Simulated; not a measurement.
# Gd6Ni4, r2SCAN +U: a self-consistent calculation at fixed positions

Program: an electronic-structure code (development build), plane waves with its own PAW datasets. The cell matches entry 7234874 of the Crystallography Open Database, at 1.044 times its volume per atom.

## Input

Lengths are in Å, energies in eV and positions fractional. Keys for the starting density, mixing and convergence are left out.

```yaml
crystal:
  lattice:
    - [6.8207578, 1.8907374, 0.0]
    - [6.8207578, -1.8907374, 0.0]
    - [2.76983136, 0.0, -9.38686436]
  atoms:
    - { symbol: Gd, position: [0.36797, 0.36797, 0.99821], spin: 7.0 }
    - { symbol: Gd, position: [0.63203, 0.63203, 0.00179], spin: 7.0 }
    - { symbol: Gd, position: [0.35598, 0.35598, 0.37046], spin: 7.0 }
    - { symbol: Gd, position: [0.64402, 0.64402, 0.62954], spin: 7.0 }
    - { symbol: Gd, position: [0.9029, 0.9029, 0.6728], spin: 7.0 }
    - { symbol: Gd, position: [0.0971, 0.0971, 0.3272], spin: 7.0 }
    - { symbol: Ni, position: [0.0358, 0.0358, 0.8568], spin: 2.0 }
    - { symbol: Ni, position: [0.9642, 0.9642, 0.1432], spin: 2.0 }
    - { symbol: Ni, position: [0.2423, 0.2423, 0.7732], spin: 2.0 }
    - { symbol: Ni, position: [0.7577, 0.7577, 0.2268], spin: 2.0 }
kpoints:
  mp_grid: { grid: [5, 5, 2], shift: [0.0, 0.0, 0.5] }
magnetization:
  spin_polarized: true
scf:
  occupations: { method: fermi_dirac }
hamiltonian:
  pseudopotentials: { kind: paw }
  xc: r2scan
  hubbard:
    projectors: all-electron-ortho-atomic
    sites:
      - { species: Gd, l: f, u_eff: 2.65 }
      - { species: Ni, l: d, u_eff: 6.83 }
basis:
  ecutwfc: 500
```

## Result

- Free energy: -79451.2611 eV per cell, -7945.1261 eV per atom (its zero depends on the PAW datasets)
- Energy extrapolated to zero smearing: -79451.1272 eV per cell
- Valence electrons: 180
- k-points at the start of the run: 15
- Spin: collinear
- Total spin moment of the cell: about 45.0 μB

Electrons near each atom are the smooth valence density's integral over a sphere (radii in Å: Gd 1.40, Ni 1.38). The spheres may overlap, only waves up to 11 Å⁻¹ are summed, and the values aren't ionic charges. The spin moments are the program's own, from other spheres that don't overlap.

| Atom | Electrons | Spin moment, μB |
|---|---|---|
| Gd 1 | 15.71 | 7.35 |
| Gd 2 | 15.71 | 7.35 |
| Gd 3 | 15.67 | 7.37 |
| Gd 4 | 15.67 | 7.37 |
| Gd 5 | 15.66 | 7.34 |
| Gd 6 | 15.66 | 7.34 |
| Ni 7 | 17.55 | -0.93 |
| Ni 8 | 17.55 | -0.93 |
| Ni 9 | 17.54 | -0.91 |
| Ni 10 | 17.54 | -0.91 |

Long-wave Fourier components of the smooth valence density, as its integral over the cell times exp(-iG·r), in electrons:

| h k l | d, Å | Re | Im |
|---|---|---|---|
| 0 0 1 | 9.387 | 21.6 | 0.00 |
| 1 1 0 | 6.542 | -2.66 | 0.00 |
| 1 1 1 | 6.263 | 21.8 | 0.00 |
| 1 1 -1 | 4.771 | 0.72 | 0.00 |
| 0 0 2 | 4.693 | -27.3 | 0.00 |
| 1 1 2 | 4.458 | 24.7 | 0.00 |
| 0 1 0 | 3.633 | 18.9 | 0.00 |
| 1 0 0 | 3.633 | 18.9 | 0.00 |
| 0 1 1 | 3.481 | 12.2 | 0.00 |
| 1 0 1 | 3.481 | 12.2 | 0.00 |
| 2 2 1 | 3.402 | 6.36 | 0.00 |
| 1 1 -2 | 3.386 | 7.47 | 0.00 |
| 0 1 -1 | 3.302 | -5.91 | 0.00 |
| 1 0 -1 | 3.302 | -5.91 | 0.00 |

This state isn't known to be the ground state.
